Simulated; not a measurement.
# Nd2Co4, PBE +U: a self-consistent calculation at fixed positions

Program: an electronic-structure code (development build), plane waves with its own PAW datasets. The cell matches entry 1524420 of the Crystallography Open Database, at 1.028 times its volume per atom.

## Input

Lengths are in Å, energies in eV and positions fractional. Keys for the starting density, mixing and convergence are left out.

```yaml
crystal:
  lattice:
    - [0.0, 3.68392136, 3.68392136]
    - [3.68392136, 0.0, 3.68392136]
    - [3.68392136, 3.68392136, 0.0]
  atoms:
    - { symbol: Nd, position: [0.0, 0.0, 0.0], spin: 2.1 }
    - { symbol: Nd, position: [0.25, 0.25, 0.25], spin: 2.1 }
    - { symbol: Co, position: [0.625, 0.625, 0.625], spin: 2.1 }
    - { symbol: Co, position: [0.125, 0.625, 0.625], spin: 2.1 }
    - { symbol: Co, position: [0.625, 0.625, 0.125], spin: 2.1 }
    - { symbol: Co, position: [0.625, 0.125, 0.625], spin: 2.1 }
  symmetry: { detect: false, time_reversal: true }
kpoints:
  mp_grid: { grid: [4, 4, 4], shift: [0.0, 0.0, 0.0] }
magnetization:
  spin_polarized: true
scf:
  occupations: { method: methfessel_paxton, width: 0.0397 }
hamiltonian:
  pseudopotentials: { kind: paw }
  xc: pbe
  hubbard:
    projectors: all-electron-ortho-atomic
    sites:
      - { species: Co, l: d, u_eff: 6.8 }
      - { species: Nd, l: f, u_eff: 2.22 }
basis:
  ecutwfc: 420
```

## Result

- Free energy: -35153.7578 eV per cell, -5858.9596 eV per atom (its zero depends on the PAW datasets)
- Energy extrapolated to zero smearing: -35153.7577 eV per cell
- Valence electrons: 96
- k-points at the start of the run: 36
- Spin: collinear
- Total spin moment of the cell: about 0.2 μB

Electrons near each atom are the smooth valence density's integral over a sphere (radii in Å: Nd 1.40, Co 1.39). The spheres may overlap, only waves up to 11 Å⁻¹ are summed, and the values aren't ionic charges. The spin moments are the program's own, from other spheres that don't overlap.

| Atom | Electrons | Spin moment, μB |
|---|---|---|
| Nd 1 | 11.78 | -3.36 |
| Nd 2 | 11.78 | -3.36 |
| Co 3 | 16.59 | 1.89 |
| Co 4 | 16.59 | 1.89 |
| Co 5 | 16.59 | 1.88 |
| Co 6 | 16.59 | 1.88 |

Long-wave Fourier components of the smooth valence density, as its integral over the cell times exp(-iG·r), in electrons:

| h k l | d, Å | Re | Im |
|---|---|---|---|
| 0 0 1 | 4.254 | -11.2 | 11.2 |
| 0 1 0 | 4.254 | -11.2 | 11.2 |
| 1 0 0 | 4.254 | -11.2 | 11.2 |
| 1 1 1 | 4.254 | -11.2 | -11.2 |
| 0 1 -1 | 2.605 | 10.6 | 0.00 |
| 1 0 -1 | 2.605 | 10.6 | 0.00 |
| 1 1 2 | 2.605 | 10.6 | 0.00 |
| 1 2 1 | 2.605 | 10.6 | 0.00 |
| 1 -1 0 | 2.605 | 10.6 | 0.00 |
| 2 1 1 | 2.605 | 10.6 | 0.00 |
| 0 1 2 | 2.221 | 18.8 | 18.8 |
| 0 2 1 | 2.221 | 18.8 | 18.8 |
| 1 0 2 | 2.221 | 18.8 | 18.8 |
| 1 1 -1 | 2.221 | 18.8 | -18.8 |

This state isn't known to be the ground state. An open f shell has many self-consistent states, and a run often ends in a higher one.
